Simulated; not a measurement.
# H6CdPt, revPBE: a self-consistent calculation at fixed positions

Program: an electronic-structure code (development build), plane waves with its own PAW datasets. The cell is a known structure type with other elements put in, then strained and with its atoms displaced. It was generated, and needn't be a real material.

## Input

Lengths are in Å, energies in eV and positions fractional. Keys for the starting density, mixing and convergence are left out.

```yaml
crystal:
  lattice:
    - [4.603737, -0.011809, -0.066202]
    - [-2.312095, 4.027835, 0.075399]
    - [-2.368327, 1.393065, 4.468663]
  atoms:
    - { symbol: H, position: [0.252961, 0.053696, 0.8079] }
    - { symbol: H, position: [0.902865, 0.353834, 0.805312] }
    - { symbol: H, position: [0.602278, 0.742748, 0.737154] }
    - { symbol: H, position: [0.72998, 0.905693, 0.243197] }
    - { symbol: H, position: [0.100516, 0.63476, 0.185914] }
    - { symbol: H, position: [0.402732, 0.217761, 0.252505] }
    - { symbol: Cd, position: [0.555257, 0.494968, 0.52202] }
    - { symbol: Pt, position: [0.07847, 0.017252, 0.014567] }
kpoints:
  mp_grid: { grid: [5, 5, 4], shift: [0.5, 0.0, 0.5] }
magnetization:
  spin_polarized: false
scf:
  occupations: { method: cold, width: 0.0188 }
  lower_state_search: "off"
hamiltonian:
  pseudopotentials: { kind: paw }
  xc: revpbe
basis:
  ecutwfc: 420
```

## Result

- Free energy: -20886.0748 eV per cell, -2610.7593 eV per atom (its zero depends on the PAW datasets)
- Energy extrapolated to zero smearing: -20886.0747 eV per cell
- Valence electrons: 44
- k-points at the start of the run: 50
- Spin: not polarised

Electrons near each atom are the smooth valence density's integral over a sphere (radii in Å: H 0.66, Cd 1.40, Pt 1.40). The spheres may overlap, only waves up to 11 Å⁻¹ are summed, and the values aren't ionic charges.

| Atom | Electrons |
|---|---|
| H 1 | 0.76 |
| H 2 | 0.71 |
| H 3 | 0.61 |
| H 4 | 0.61 |
| H 5 | 0.71 |
| H 6 | 0.71 |
| Cd 7 | 18.80 |
| Pt 8 | 17.25 |

Long-wave Fourier components of the smooth valence density, as its integral over the cell times exp(-iG·r), in electrons:

| h k l | d, Å | Re | Im |
|---|---|---|---|
| 0 0 1 | 4.419 | -1.24 | 0.93 |
| 1 -1 -1 | 3.870 | -2.64 | -0.46 |
| 0 1 0 | 3.826 | -1.93 | -1.65 |
| 1 0 0 | 3.803 | -3.13 | -0.85 |
| 0 1 1 | 3.470 | 26.6 | -4.31 |
| 1 0 -1 | 3.438 | 26.0 | -8.22 |
| 1 -1 0 | 3.374 | 24.3 | -9.87 |
| 1 -1 -2 | 2.598 | 20.5 | -3.31 |
| 0 1 -1 | 2.532 | 20.2 | 1.88 |
| 1 0 1 | 2.531 | 18.0 | -10.7 |
| 1 -2 -1 | 2.321 | 16.6 | -4.20 |
| 1 1 0 | 2.312 | 15.6 | -8.12 |
| 2 -1 -1 | 2.301 | 13.0 | -11.6 |
| 0 1 2 | 2.235 | -2.54 | 0.65 |

This state isn't known to be the ground state.
